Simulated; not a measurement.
# MgBr2Sc, a composed functional: a self-consistent calculation at fixed positions

Program: an electronic-structure code (development build), plane waves with its own PAW datasets. The cell is a known structure type with other elements put in, then strained and with its atoms displaced. It was generated, and needn't be a real material.

## Input

Lengths are in Å, energies in eV and positions fractional. Keys for the starting density, mixing and convergence are left out.

```yaml
crystal:
  lattice:
    - [-0.053035, 3.642506, 3.67307]
    - [3.516801, -0.001412, 3.621447]
    - [3.560466, 3.634549, -0.045078]
  atoms:
    - { symbol: Mg, position: [0.974906, 0.969786, 0.037803] }
    - { symbol: Br, position: [0.245352, 0.245176, 0.256034] }
    - { symbol: Br, position: [0.798757, 0.783218, 0.651443] }
    - { symbol: Sc, position: [0.522477, 0.417053, 0.595722] }
kpoints:
  mp_grid: { grid: [4, 4, 4], shift: [0.0, 0.0, 0.5] }
magnetization:
  spin_polarized: false
scf:
  occupations: { method: fermi_dirac }
  lower_state_search: "off"
hamiltonian:
  pseudopotentials: { kind: paw }
  xc: { exchange: { pbe: 0.87, rpw86: 0.13 }, correlation: pbe }
basis:
  ecutwfc: 420
```

## Result

- Free energy: -9640.7007 eV per cell, -2410.1752 eV per atom (its zero depends on the PAW datasets)
- Energy extrapolated to zero smearing: -9640.6311 eV per cell
- Valence electrons: 35
- k-points at the start of the run: 32
- Spin: not polarised

Electrons near each atom are the smooth valence density's integral over a sphere (radii in Å: Mg 1.40, Br 1.40, Sc 1.40). The spheres may overlap, only waves up to 11 Å⁻¹ are summed, and the values aren't ionic charges.

| Atom | Electrons |
|---|---|
| Mg 1 | 8.88 |
| Br 2 | 6.11 |
| Br 3 | 6.16 |
| Sc 4 | 9.44 |

Long-wave Fourier components of the smooth valence density, as its integral over the cell times exp(-iG·r), in electrons:

| h k l | d, Å | Re | Im |
|---|---|---|---|
| 1 0 0 | 4.228 | 1.61 | 2.20 |
| 0 0 1 | 4.216 | -1.39 | 1.91 |
| 0 1 0 | 4.148 | 2.17 | -2.61 |
| 1 1 1 | 4.146 | 0.71 | 2.70 |
| 1 1 0 | 3.669 | 6.84 | 7.02 |
| 1 0 1 | 3.639 | 5.48 | -6.71 |
| 0 1 1 | 3.564 | 7.63 | -2.41 |
| 1 0 -1 | 2.591 | 14.4 | 3.50 |
| 2 1 1 | 2.586 | 15.6 | -0.53 |
| 0 1 -1 | 2.582 | 11.8 | 6.30 |
| 1 -1 0 | 2.550 | 14.8 | -3.75 |
| 1 1 2 | 2.543 | 13.6 | -3.53 |
| 1 2 1 | 2.523 | 15.3 | 3.43 |
| 2 1 0 | 2.223 | -0.30 | 2.25 |

This state isn't known to be the ground state.
